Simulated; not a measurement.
# Ba3Bi3Na3, PBE: a self-consistent calculation at fixed positions

Program: an electronic-structure code (development build), plane waves with its own PAW datasets. The cell is disordered. It was generated, and needn't be a real material.

## Input

Lengths are in Å, energies in eV and positions fractional. Keys for the starting density, mixing and convergence are left out.

```yaml
crystal:
  lattice:
    - [6.696087, -0.289383, -1.356524]
    - [0.826476, 7.57643, 0.41391]
    - [-0.349035, 0.576322, 6.954657]
  atoms:
    - { symbol: Ba, position: [0.214527, 0.28993, 0.447721] }
    - { symbol: Ba, position: [0.710061, 0.512846, 0.482661] }
    - { symbol: Ba, position: [0.822196, 0.688744, 0.983886] }
    - { symbol: Bi, position: [0.929601, 0.937204, 0.364248] }
    - { symbol: Na, position: [0.216483, 0.387055, 0.934531] }
    - { symbol: Na, position: [0.324364, 0.727822, 0.6554] }
    - { symbol: Na, position: [0.334963, 0.799024, 0.109463] }
    - { symbol: Bi, position: [0.688947, 0.066226, 0.635097] }
    - { symbol: Bi, position: [0.676129, 0.261685, 0.984652] }
kpoints:
  mp_grid: { grid: [3, 3, 3], shift: [0.0, 0.0, 0.0] }
magnetization:
  spin_polarized: false
scf:
  occupations: { method: fermi_dirac }
  lower_state_search: "off"
hamiltonian:
  pseudopotentials: { kind: paw }
  xc: pbe
basis:
  ecutwfc: 420
```

## Result

- Free energy: -59498.8754 eV per cell, -6610.9862 eV per atom (its zero depends on the PAW datasets)
- Energy extrapolated to zero smearing: -59498.7660 eV per cell
- Valence electrons: 102
- k-points at the start of the run: 14
- Spin: not polarised

Electrons near each atom are the smooth valence density's integral over a sphere (radii in Å: Ba 1.40, Bi 1.40, Na 1.40). The spheres may overlap, only waves up to 11 Å⁻¹ are summed, and the values aren't ionic charges.

| Atom | Electrons |
|---|---|
| Ba 1 | 7.38 |
| Ba 2 | 7.40 |
| Ba 3 | 7.42 |
| Bi 4 | 12.89 |
| Na 5 | 8.30 |
| Na 6 | 8.30 |
| Na 7 | 8.25 |
| Bi 8 | 12.92 |
| Bi 9 | 12.84 |

Long-wave Fourier components of the smooth valence density, as the integral over the cell of the density times exp(-iG·r), in electrons:

| h k l | d, Å | Re | Im |
|---|---|---|---|
| 0 1 0 | 7.537 | 5.49 | -2.45 |
| 0 0 1 | 6.690 | -2.18 | 3.58 |
| 1 0 0 | 6.595 | -1.98 | 13.6 |
| 1 0 -1 | 5.457 | -3.01 | 9.36 |
| 0 1 1 | 5.420 | -6.89 | -7.30 |
| 1 1 0 | 5.199 | 13.8 | 15.9 |
| 1 -1 0 | 4.757 | -5.20 | 7.89 |
| 0 1 -1 | 4.671 | -18.2 | 0.35 |
| 1 -1 -1 | 4.523 | -3.86 | 8.39 |
| 1 1 -1 | 4.324 | 4.51 | 1.37 |
| 1 0 1 | 4.185 | -7.61 | -13.6 |
| 1 1 1 | 3.916 | -7.93 | -4.07 |
| 0 2 0 | 3.768 | -10.7 | 8.59 |
| 0 2 1 | 3.514 | -8.65 | 5.80 |

This state isn't known to be the ground state.
